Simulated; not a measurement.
# O3TiBi, r2SCAN: a self-consistent calculation at fixed positions

Program: an electronic-structure code (development build), plane waves with its own PAW datasets. The cell is a known structure type with other elements put in, then strained and with its atoms displaced. It was generated, and needn't be a real material.

## Input

Lengths are in Å, energies in eV and positions fractional. Keys for the starting density, mixing and convergence are left out.

```yaml
crystal:
  lattice:
    - [3.995897, -0.030819, -0.010542]
    - [-0.030819, 3.96366, 0.005746]
    - [-0.010542, 0.005746, 3.895251]
  atoms:
    - { symbol: O, position: [0.495793, 0.503216, 0.000903] }
    - { symbol: O, position: [0.000737, 0.485975, 0.51117] }
    - { symbol: O, position: [0.499064, 0.012073, 0.502393] }
    - { symbol: Ti, position: [0.491157, 0.490841, 0.504371] }
    - { symbol: Bi, position: [0.988007, 0.007666, 0.990658] }
kpoints:
  mp_grid: { grid: [5, 5, 5], shift: [0.5, 0.5, 0.5] }
magnetization:
  spin_polarized: false
scf:
  occupations: { method: fermi_dirac, width: 0.0425 }
  lower_state_search: "off"
hamiltonian:
  pseudopotentials: { kind: paw }
  xc: r2scan
basis:
  ecutwfc: 500
```

## Result

- Free energy: -16623.8897 eV per cell, -3324.7779 eV per atom (its zero depends on the PAW datasets)
- Energy extrapolated to zero smearing: -16623.8781 eV per cell
- Valence electrons: 45
- k-points at the start of the run: 63
- Spin: not polarised

Electrons near each atom are the smooth valence density's integral over a sphere (radii in Å: O 0.95, Ti 1.40, Bi 1.40). The spheres may overlap, only waves up to 11 Å⁻¹ are summed, and the values aren't ionic charges.

| Atom | Electrons |
|---|---|
| O 1 | 5.73 |
| O 2 | 5.70 |
| O 3 | 5.72 |
| Ti 4 | 11.92 |
| Bi 5 | 12.46 |

Long-wave Fourier components of the smooth valence density, as its integral over the cell times exp(-iG·r), in electrons:

| h k l | d, Å | Re | Im |
|---|---|---|---|
| 1 0 0 | 3.995 | -3.85 | 0.07 |
| 0 1 0 | 3.963 | -3.84 | -1.72 |
| 0 0 1 | 3.895 | -3.85 | 1.21 |
| 1 -1 0 | 2.836 | 9.83 | 1.13 |
| 1 0 -1 | 2.796 | 9.68 | 0.36 |
| 1 1 0 | 2.792 | 9.67 | 0.95 |
| 0 1 1 | 2.782 | 9.65 | 0.87 |
| 1 0 1 | 2.782 | 9.59 | 1.34 |
| 0 1 -1 | 2.774 | 9.50 | 0.83 |
| 1 -1 -1 | 2.299 | 10.8 | 0.68 |
| 1 -1 1 | 2.286 | 10.6 | 0.98 |
| 1 1 -1 | 2.271 | 10.6 | -0.57 |
| 1 1 1 | 2.268 | 10.6 | -0.27 |
| 2 0 0 | 1.998 | 18.2 | 1.36 |

This state isn't known to be the ground state.
